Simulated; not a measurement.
# Mn2Ti2O6, PBE +U: a self-consistent calculation at fixed positions

Program: an electronic-structure code (development build), plane waves with its own PAW datasets. The cell matches entry 9007673 of the Crystallography Open Database, at 1.009 times its volume per atom.

## Input

Lengths are in Å, energies in eV and positions fractional. Keys for the starting density, mixing and convergence are left out.

```yaml
crystal:
  lattice:
    - [2.57737348, 1.48804575, 4.77558868]
    - [-2.57737348, 1.48804575, 4.77558868]
    - [0.0, -2.9760915, 4.77558868]
  atoms:
    - { symbol: Mn, position: [0.36002, 0.36002, 0.36002], spin: 4.5 }
    - { symbol: Mn, position: [0.63998, 0.63998, 0.63998], spin: -4.5 }
    - { symbol: Ti, position: [0.14758, 0.14758, 0.14758], spin: 1.0 }
    - { symbol: Ti, position: [0.85242, 0.85242, 0.85242], spin: -1.0 }
    - { symbol: O, position: [0.56283, 0.95603, 0.21293] }
    - { symbol: O, position: [0.21293, 0.56283, 0.95603] }
    - { symbol: O, position: [0.95603, 0.21293, 0.56283] }
    - { symbol: O, position: [0.43717, 0.04397, 0.78707] }
    - { symbol: O, position: [0.78707, 0.43717, 0.04397] }
    - { symbol: O, position: [0.04397, 0.78707, 0.43717] }
kpoints:
  mp_grid: { grid: [4, 4, 4], shift: [0.5, 0.5, 0.5] }
magnetization:
  spin_polarized: true
scf:
  occupations: { method: fermi_dirac }
hamiltonian:
  pseudopotentials: { kind: paw }
  xc: pbe
  hubbard:
    projectors: all-electron-ortho-atomic
    sites: [{ species: Ti, l: d, u_eff: 6.96 }]
basis:
  ecutwfc: 420
```

## Result

- Free energy: -16199.1734 eV per cell, -1619.9173 eV per atom (its zero depends on the PAW datasets)
- Energy extrapolated to zero smearing: -16199.1733 eV per cell
- Valence electrons: 90
- k-points at the start of the run: 12
- Spin: collinear
- Total spin moment of the cell: about 0.0 μB

Electrons near each atom are the smooth valence density's integral over a sphere (radii in Å: Mn 1.40, Ti 1.40, O 0.95). The spheres may overlap, only waves up to 11 Å⁻¹ are summed, and the values aren't ionic charges. The spin moments are the program's own, from other spheres that don't overlap.

| Atom | Electrons | Spin moment, μB |
|---|---|---|
| Mn 1 | 14.17 | 4.01 |
| Mn 2 | 14.17 | -4.01 |
| Ti 3 | 11.84 | -0.02 |
| Ti 4 | 11.84 | 0.02 |
| O 5 | 5.78 | -0.01 |
| O 6 | 5.78 | -0.01 |
| O 7 | 5.78 | -0.01 |
| O 8 | 5.78 | 0.01 |
| O 9 | 5.78 | 0.01 |
| O 10 | 5.78 | 0.01 |

Long-wave Fourier components of the smooth valence density, as its integral over the cell times exp(-iG·r), in electrons:

| h k l | d, Å | Re | Im |
|---|---|---|---|
| 1 1 1 | 4.776 | 0.93 | 0.00 |
| 0 0 1 | 4.262 | -2.03 | 0.00 |
| 1 0 0 | 4.262 | -2.03 | 0.00 |
| 0 1 0 | 4.262 | -2.03 | 0.00 |
| 0 1 1 | 3.789 | -12.4 | 0.00 |
| 1 0 1 | 3.789 | -12.4 | 0.00 |
| 1 1 0 | 3.789 | -12.4 | 0.00 |
| 1 1 2 | 2.794 | -27.2 | 0.00 |
| 2 1 1 | 2.794 | -27.2 | 0.00 |
| 1 2 1 | 2.794 | -27.2 | 0.00 |
| 0 1 -1 | 2.577 | 19.7 | 0.00 |
| 1 0 -1 | 2.577 | 19.7 | 0.00 |
| 1 -1 0 | 2.577 | 19.7 | 0.00 |
| 2 1 2 | 2.411 | 3.18 | 0.00 |

This state isn't known to be the ground state.
